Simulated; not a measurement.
# Si4Nb4Ir4, BLYP: a self-consistent calculation at fixed positions

Program: an electronic-structure code (development build), plane waves with its own PAW datasets. The cell is a slab in vacuum. It was generated, and needn't be a real material.

## Input

Lengths are in Å, energies in eV and positions fractional. Keys for the starting density, mixing and convergence are left out.

```yaml
crystal:
  lattice:
    - [6.372602, 0.0, 0.0]
    - [-0.117835, 3.574696, 0.0]
    - [0.0, 0.0, 23.36826565]
  atoms:
    - { symbol: Si, position: [0.719415, 0.278213, 0.46237718] }
    - { symbol: Si, position: [0.75039, 0.810202, 0.61735995] }
    - { symbol: Si, position: [0.226148, 0.267256, 0.38277026] }
    - { symbol: Si, position: [0.248172, 0.79807, 0.5392315] }
    - { symbol: Nb, position: [0.958685, 0.310344, 0.55474674] }
    - { symbol: Nb, position: [0.53302, 0.75117, 0.39629952] }
    - { symbol: Nb, position: [0.449941, 0.300451, 0.60061333] }
    - { symbol: Nb, position: [0.007166, 0.766326, 0.44207996] }
    - { symbol: Ir, position: [0.335277, 0.278947, 0.48166338] }
    - { symbol: Ir, position: [0.123708, 0.802711, 0.63625884] }
    - { symbol: Ir, position: [0.85316, 0.236365, 0.36374116] }
    - { symbol: Ir, position: [0.6326, 0.786373, 0.51854096] }
kpoints:
  mp_grid: { grid: [3, 5, 1], shift: [0.0, 0.5, 0.0] }
magnetization:
  spin_polarized: false
scf:
  occupations: { method: gaussian, width: 0.2339 }
  lower_state_search: "off"
hamiltonian:
  pseudopotentials: { kind: paw }
  xc: blyp
efield:
  axis: 3
  dipole_correction: true
basis:
  ecutwfc: 420
```

## Result

- Free energy: -68662.2824 eV per cell, -5721.8569 eV per atom (its zero depends on the PAW datasets)
- Energy extrapolated to zero smearing: -68662.1370 eV per cell
- Valence electrons: 136
- k-points at the start of the run: 8
- Spin: not polarised

Electrons near each atom are the smooth valence density's integral over a sphere (radii in Å: Si 1.40, Nb 1.40, Ir 1.40). The spheres may overlap, only waves up to 11 Å⁻¹ are summed, and the values aren't ionic charges.

| Atom | Electrons |
|---|---|
| Si 1 | 4.57 |
| Si 2 | 3.73 |
| Si 3 | 3.75 |
| Si 4 | 4.56 |
| Nb 5 | 11.52 |
| Nb 6 | 11.36 |
| Nb 7 | 11.39 |
| Nb 8 | 11.51 |
| Ir 9 | 16.55 |
| Ir 10 | 15.99 |
| Ir 11 | 16.03 |
| Ir 12 | 16.59 |

Long-wave Fourier components of the smooth valence density, as its integral over the cell times exp(-iG·r), in electrons:

| h k l | d, Å | Re | Im |
|---|---|---|---|
| 0 0 1 | 23.368 | -114 | -0.38 |
| 0 0 2 | 11.684 | 60.2 | 0.40 |
| 0 0 3 | 7.789 | -7.45 | 0.03 |
| 1 0 0 | 6.369 | 2.41 | 0.82 |
| 1 0 1 | 6.145 | 15.1 | 0.40 |
| 1 0 -1 | 6.145 | -12.2 | -1.18 |
| 0 0 4 | 5.842 | -18.9 | -0.69 |
| 1 0 2 | 5.592 | -26.0 | -1.27 |
| 1 0 -2 | 5.592 | 6.56 | 0.12 |
| 1 0 3 | 4.931 | 20.2 | 0.93 |
| 1 0 -3 | 4.931 | 9.72 | 1.79 |
| 0 0 5 | 4.674 | 14.4 | 1.23 |
| 1 0 4 | 4.305 | -1.00 | 0.43 |
| 1 0 -4 | 4.305 | -25.0 | -3.37 |

This state isn't known to be the ground state.
